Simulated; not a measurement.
# PdAl17N18, PBE: a self-consistent calculation at fixed positions

Program: an electronic-structure code (development build), plane waves with its own PAW datasets. The cell is a crystal's, with a point defect. It was generated, and needn't be a real material.

## Input

Lengths are in Å, energies in eV and positions fractional. Keys for the starting density, mixing and convergence are left out.

```yaml
crystal:
  lattice:
    - [9.45692454, 0.0, 0.0]
    - [-4.72846227, 8.18993689, 0.0]
    - [0.0, 0.0, 5.09097771]
  atoms:
    - { symbol: Pd, position: [0.111111111, 0.888888889, 0.0], spin: 2.0 }
    - { symbol: Al, position: [0.111111111, 0.222222222, 0.0] }
    - { symbol: Al, position: [0.111111111, 0.555555556, 0.0] }
    - { symbol: Al, position: [0.444444444, 0.888888889, 0.0] }
    - { symbol: Al, position: [0.444444444, 0.222222222, 0.0] }
    - { symbol: Al, position: [0.444444444, 0.555555556, 0.0] }
    - { symbol: Al, position: [0.777777778, 0.888888889, 0.0] }
    - { symbol: Al, position: [0.777777778, 0.222222222, 0.0] }
    - { symbol: Al, position: [0.777777778, 0.555555556, 0.0] }
    - { symbol: Al, position: [0.222222222, 0.777777778, 0.5] }
    - { symbol: Al, position: [0.222222222, 0.111111111, 0.5] }
    - { symbol: Al, position: [0.222222222, 0.444444444, 0.5] }
    - { symbol: Al, position: [0.555555556, 0.777777778, 0.5] }
    - { symbol: Al, position: [0.555555556, 0.111111111, 0.5] }
    - { symbol: Al, position: [0.555555556, 0.444444444, 0.5] }
    - { symbol: Al, position: [0.888888889, 0.777777778, 0.5] }
    - { symbol: Al, position: [0.888888889, 0.111111111, 0.5] }
    - { symbol: Al, position: [0.888888889, 0.444444444, 0.5] }
    - { symbol: "N", position: [0.111111111, 0.888888889, 0.379] }
    - { symbol: "N", position: [0.111111111, 0.222222222, 0.379] }
    - { symbol: "N", position: [0.111111111, 0.555555556, 0.379] }
    - { symbol: "N", position: [0.444444444, 0.888888889, 0.379] }
    - { symbol: "N", position: [0.444444444, 0.222222222, 0.379] }
    - { symbol: "N", position: [0.444444444, 0.555555556, 0.379] }
    - { symbol: "N", position: [0.777777778, 0.888888889, 0.379] }
    - { symbol: "N", position: [0.777777778, 0.222222222, 0.379] }
    - { symbol: "N", position: [0.777777778, 0.555555556, 0.379] }
    - { symbol: "N", position: [0.222222222, 0.777777778, 0.879] }
    - { symbol: "N", position: [0.222222222, 0.111111111, 0.879] }
    - { symbol: "N", position: [0.222222222, 0.444444444, 0.879] }
    - { symbol: "N", position: [0.555555556, 0.777777778, 0.879] }
    - { symbol: "N", position: [0.555555556, 0.111111111, 0.879] }
    - { symbol: "N", position: [0.555555556, 0.444444444, 0.879] }
    - { symbol: "N", position: [0.888888889, 0.777777778, 0.879] }
    - { symbol: "N", position: [0.888888889, 0.111111111, 0.879] }
    - { symbol: "N", position: [0.888888889, 0.444444444, 0.879] }
kpoints:
  mp_grid: { grid: [3, 3, 4], shift: [0.0, 0.0, 0.0] }
magnetization:
  spin_polarized: true
scf:
  occupations: { method: fermi_dirac }
hamiltonian:
  pseudopotentials: { kind: paw }
  xc: pbe
basis:
  ecutwfc: 420
total_charge: -1
```

## Result

- Free energy: -23054.1312 eV per cell, -640.3925 eV per atom (its zero depends on the PAW datasets)
- Energy extrapolated to zero smearing: -23054.0350 eV per cell
- Valence electrons: 160
- k-points at the start of the run: 10
- Spin: collinear
- Total spin moment of the cell: about 1.3 μB

Electrons near each atom are the smooth valence density's integral over a sphere (radii in Å: Pd 1.40, Al 1.40, N 1.02). The spheres may overlap, only waves up to 11 Å⁻¹ are summed, and the values aren't ionic charges. The spin moments are the program's own, from other spheres that don't overlap.

| Atom | Electrons | Spin moment, μB |
|---|---|---|
| Pd 1 | 18.30 | 0.44 |
| Al 2 | 3.24 | 0.00 |
| Al 3 | 3.24 | 0.00 |
| Al 4 | 3.24 | 0.00 |
| Al 5 | 3.24 | 0.00 |
| Al 6 | 3.22 | 0.00 |
| Al 7 | 3.24 | 0.00 |
| Al 8 | 3.24 | 0.00 |
| Al 9 | 3.24 | 0.00 |
| Al 10 | 3.23 | 0.00 |
| Al 11 | 3.23 | 0.00 |
| Al 12 | 3.23 | 0.00 |
| Al 13 | 3.23 | 0.00 |
| Al 14 | 3.23 | 0.00 |
| Al 15 | 3.23 | 0.00 |
| Al 16 | 3.23 | 0.00 |
| Al 17 | 3.23 | 0.00 |
| Al 18 | 3.23 | 0.00 |
| N 19 | 5.13 | 0.07 |
| N 20 | 5.13 | 0.00 |
| N 21 | 5.13 | 0.00 |
| N 22 | 5.13 | 0.00 |
| N 23 | 5.13 | 0.00 |
| N 24 | 5.13 | 0.00 |
| N 25 | 5.13 | 0.00 |
| N 26 | 5.13 | 0.00 |
| N 27 | 5.13 | 0.00 |
| N 28 | 5.15 | 0.09 |
| N 29 | 5.15 | 0.09 |
| N 30 | 5.13 | 0.01 |
| N 31 | 5.13 | 0.01 |
| N 32 | 5.13 | 0.00 |
| N 33 | 5.13 | 0.01 |
| N 34 | 5.15 | 0.09 |
| N 35 | 5.13 | 0.00 |
| N 36 | 5.13 | 0.00 |

Long-wave Fourier components of the smooth valence density, as its integral over the cell times exp(-iG·r), in electrons:

| h k l | d, Å | Re | Im |
|---|---|---|---|
| 0 1 0 | 8.190 | 11.1 | 9.36 |
| 1 0 0 | 8.190 | 11.1 | -9.36 |
| 1 -1 0 | 8.190 | 2.55 | -14.3 |
| 0 0 1 | 5.091 | 13.7 | 0.09 |
| 1 1 0 | 4.729 | 13.3 | 0.00 |
| 1 -2 0 | 4.729 | -6.66 | -11.5 |
| 2 -1 0 | 4.729 | -6.66 | -11.5 |
| 0 1 1 | 4.324 | 9.95 | 8.38 |
| 0 1 -1 | 4.324 | 10.0 | 8.40 |
| 1 0 1 | 4.324 | 10.0 | -8.40 |
| 1 0 -1 | 4.324 | 9.95 | -8.38 |
| 1 -1 1 | 4.324 | 2.29 | -12.8 |
| 1 -1 -1 | 4.324 | 2.28 | -12.9 |
| 0 2 0 | 4.095 | 2.14 | 12.6 |

This state isn't known to be the ground state.
